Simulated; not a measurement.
# N4Li4H8, a composed functional: a self-consistent calculation at fixed positions

Program: an electronic-structure code (development build), plane waves with its own PAW datasets. The cell is disordered. It was generated, and needn't be a real material.

## Input

Lengths are in Å, energies in eV and positions fractional. Keys for the starting density, mixing and convergence are left out.

```yaml
crystal:
  lattice:
    - [5.245065, -0.800703, -0.839611]
    - [0.216562, 4.466264, 0.078144]
    - [-0.414766, 0.23208, 5.7184]
  atoms:
    - { symbol: "N", position: [0.089676, 0.749585, 0.518975] }
    - { symbol: "N", position: [0.44227, 0.84461, 0.705573] }
    - { symbol: "N", position: [0.879885, 0.283372, 0.652196] }
    - { symbol: "N", position: [0.72061, 0.901076, 0.52201] }
    - { symbol: Li, position: [0.960103, 0.712471, 0.893633] }
    - { symbol: Li, position: [0.485303, 0.573637, 0.223524] }
    - { symbol: H, position: [0.621109, 0.466519, 0.591227] }
    - { symbol: H, position: [0.755617, 0.007678, 0.053247] }
    - { symbol: H, position: [0.493899, 0.992114, 0.008155] }
    - { symbol: H, position: [0.667695, 0.121515, 0.796136] }
    - { symbol: H, position: [0.881177, 0.846488, 0.270347] }
    - { symbol: H, position: [0.632277, 0.156291, 0.303749] }
    - { symbol: H, position: [0.692794, 0.392007, 0.008634] }
    - { symbol: H, position: [0.926525, 0.163748, 0.935057] }
    - { symbol: Li, position: [0.331785, 0.326532, 0.77023] }
    - { symbol: Li, position: [0.010061, 0.30324, 0.285889] }
kpoints:
  mp_grid: { grid: [4, 4, 3], shift: [0.0, 0.0, 0.0] }
magnetization:
  spin_polarized: false
scf:
  occupations: { method: tetrahedron }
  lower_state_search: "off"
hamiltonian:
  pseudopotentials: { kind: paw }
  xc: { exchange: r2scan, correlation: pbe }
basis:
  ecutwfc: 500
```

## Result

- Free energy: -2469.9128 eV per cell, -154.3696 eV per atom (its zero depends on the PAW datasets)
- Valence electrons: 40
- k-points at the start of the run: 26
- Spin: not polarised

Electrons near each atom are the smooth valence density's integral over a sphere (radii in Å: N 1.02, Li 1.40, H 0.66). The spheres may overlap, only waves up to 11 Å⁻¹ are summed, and the values aren't ionic charges.

| Atom | Electrons |
|---|---|
| N 1 | 4.38 |
| N 2 | 4.41 |
| N 3 | 4.46 |
| N 4 | 4.38 |
| Li 5 | 2.61 |
| Li 6 | 2.55 |
| H 7 | 0.50 |
| H 8 | 0.59 |
| H 9 | 0.54 |
| H 10 | 0.50 |
| H 11 | 0.51 |
| H 12 | 0.50 |
| H 13 | 0.62 |
| H 14 | 0.56 |
| Li 15 | 2.69 |
| Li 16 | 2.67 |

Long-wave Fourier components of the smooth valence density, as its integral over the cell times exp(-iG·r), in electrons:

| h k l | d, Å | Re | Im |
|---|---|---|---|
| 0 0 1 | 5.578 | -8.03 | 7.83 |
| 1 0 0 | 5.202 | 1.78 | 6.17 |
| 0 1 0 | 4.446 | 2.60 | 3.19 |
| 1 0 -1 | 4.329 | -3.30 | -0.22 |
| 1 -1 0 | 3.549 | -4.58 | 5.22 |
| 0 1 1 | 3.530 | -2.45 | -1.64 |
| 1 0 1 | 3.433 | -2.05 | -2.03 |
| 0 1 -1 | 3.425 | -1.56 | -5.65 |
| 1 -1 -1 | 3.274 | 2.36 | 1.95 |
| 1 1 0 | 3.232 | 0.82 | 0.95 |
| 1 1 -1 | 2.954 | -1.35 | 0.59 |
| 0 0 2 | 2.789 | -1.33 | -3.57 |
| 1 -1 1 | 2.776 | 2.50 | -6.24 |
| 1 0 -2 | 2.731 | 2.54 | 1.52 |

This state isn't known to be the ground state.
